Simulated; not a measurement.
# GeCsI3, PBE: a self-consistent calculation at fixed positions

Program: an electronic-structure code (development build), plane waves with its own PAW datasets. The cell is a known structure type with other elements put in, at an estimated volume. It was generated, and needn't be a real material.

## Input

Lengths are in Å, energies in eV and positions fractional. Keys for the starting density, mixing and convergence are left out.

```yaml
crystal:
  lattice:
    - [5.945198, 0.0, 0.0]
    - [0.0, 5.945198, 0.0]
    - [0.0, 0.0, 5.945198]
  atoms:
    - { symbol: Ge, position: [0.0, 0.0, 0.0] }
    - { symbol: Cs, position: [0.5, 0.5, 0.5] }
    - { symbol: I, position: [0.5, 0.0, 0.0] }
    - { symbol: I, position: [0.0, 0.5, 0.0] }
    - { symbol: I, position: [0.0, 0.0, 0.5] }
kpoints:
  mp_grid: { grid: [3, 3, 3], shift: [0.0, 0.0, 0.0] }
magnetization:
  spin_polarized: false
scf:
  occupations: { method: fermi_dirac, width: 0.0872 }
  lower_state_search: "off"
hamiltonian:
  pseudopotentials: { kind: paw }
  xc: pbe
basis:
  ecutwfc: 420
```

## Result

- Free energy: -32508.8683 eV per cell, -6501.7737 eV per atom (its zero depends on the PAW datasets)
- Energy extrapolated to zero smearing: -32508.8683 eV per cell
- Valence electrons: 74
- k-points at the start of the run: 4
- Spin: not polarised

Electrons near each atom are the smooth valence density's integral over a sphere (radii in Å: Ge 1.40, Cs 1.40, I 1.40). The spheres may overlap, only waves up to 11 Å⁻¹ are summed, and the values aren't ionic charges.

| Atom | Electrons |
|---|---|
| Ge 1 | 12.48 |
| Cs 2 | 6.64 |
| I 3 | 15.07 |
| I 4 | 15.07 |
| I 5 | 15.07 |

Long-wave Fourier components of the smooth valence density, as its integral over the cell times exp(-iG·r), in electrons:

| h k l | d, Å | Re | Im |
|---|---|---|---|
| 0 0 1 | 5.945 | 20.5 | 0.00 |
| 0 1 0 | 5.945 | 20.5 | 0.00 |
| 1 0 0 | 5.945 | 20.5 | 0.00 |
| 0 1 1 | 4.204 | 3.20 | 0.00 |
| 0 1 -1 | 4.204 | 3.20 | 0.00 |
| 1 0 1 | 4.204 | 3.20 | 0.00 |
| 1 0 -1 | 4.204 | 3.20 | 0.00 |
| 1 1 0 | 4.204 | 3.20 | 0.00 |
| 1 -1 0 | 4.204 | 3.20 | 0.00 |
| 1 1 1 | 3.433 | -27.3 | 0.00 |
| 1 1 -1 | 3.433 | -27.3 | 0.00 |
| 1 -1 1 | 3.433 | -27.3 | 0.00 |
| 1 -1 -1 | 3.433 | -27.3 | 0.00 |
| 0 0 2 | 2.973 | 42.5 | 0.00 |

This state isn't known to be the ground state.
